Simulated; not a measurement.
# Pt3Pr3In3, r2SCAN: a self-consistent calculation at fixed positions

Program: an electronic-structure code (development build), plane waves with its own PAW datasets. The cell is a known structure type with other elements put in, at an estimated volume. It was generated, and needn't be a real material.

## Input

Lengths are in Å, energies in eV and positions fractional. Keys for the starting density, mixing and convergence are left out.

```yaml
crystal:
  lattice:
    - [7.68424491, 0.0, 0.0]
    - [-3.84212245, 6.65475571, 0.0]
    - [0.0, 0.0, 3.8477063]
  atoms:
    - { symbol: Pt, position: [0.3333, 0.6667, 0.0] }
    - { symbol: Pt, position: [0.6667, 0.3333, 0.0] }
    - { symbol: Pr, position: [0.585, 0.0, 0.5] }
    - { symbol: Pr, position: [0.415, 0.415, 0.5] }
    - { symbol: Pr, position: [0.0, 0.585, 0.5] }
    - { symbol: Pt, position: [0.0, 0.0, 0.5] }
    - { symbol: In, position: [0.245, 0.0, 0.0] }
    - { symbol: In, position: [0.755, 0.755, 0.0] }
    - { symbol: In, position: [0.0, 0.245, 0.0] }
kpoints:
  mp_grid: { grid: [3, 3, 5], shift: [0.0, 0.0, 0.0] }
magnetization:
  spin_polarized: false
scf:
  occupations: { method: fermi_dirac }
  lower_state_search: standard
hamiltonian:
  pseudopotentials: { kind: paw }
  xc: r2scan
basis:
  ecutwfc: 500
```

## Result

- Free energy: -75297.5148 eV per cell, -8366.3905 eV per atom (its zero depends on the PAW datasets)
- Energy extrapolated to zero smearing: -75297.0547 eV per cell
- Valence electrons: 132
- k-points at the start of the run: 23 (the crystal's symmetry wasn't imposed)
- Spin: not polarised

Electrons near each atom are the smooth valence density's integral over a sphere (radii in Å: Pt 1.40, Pr 1.40, In 1.40). The spheres may overlap, only waves up to 11 Å⁻¹ are summed, and the values aren't ionic charges.

| Atom | Electrons |
|---|---|
| Pt 1 | 17.09 |
| Pt 2 | 17.09 |
| Pr 3 | 10.44 |
| Pr 4 | 10.45 |
| Pr 5 | 10.44 |
| Pt 6 | 17.22 |
| In 7 | 11.66 |
| In 8 | 11.66 |
| In 9 | 11.66 |

Long-wave Fourier components of the smooth valence density, as its integral over the cell times exp(-iG·r), in electrons:

| h k l | d, Å | Re | Im |
|---|---|---|---|
| 0 1 0 | 6.655 | 4.46 | 0.00 |
| 1 0 0 | 6.655 | 4.46 | 0.00 |
| 1 -1 0 | 6.655 | 4.44 | 0.00 |
| 0 0 1 | 3.848 | 18.2 | -0.01 |
| 1 1 0 | 3.842 | 21.7 | -3.52 |
| 1 -2 0 | 3.842 | 21.7 | -3.52 |
| 2 -1 0 | 3.842 | 21.7 | 3.52 |
| 0 1 1 | 3.331 | -10.6 | 0.00 |
| 0 1 -1 | 3.331 | -10.6 | 0.00 |
| 1 0 1 | 3.331 | -10.6 | 0.00 |
| 1 0 -1 | 3.331 | -10.6 | 0.00 |
| 1 -1 1 | 3.331 | -10.6 | 0.00 |
| 1 -1 -1 | 3.331 | -10.6 | 0.00 |
| 0 2 0 | 3.327 | 4.30 | 0.00 |

This state isn't known to be the ground state.
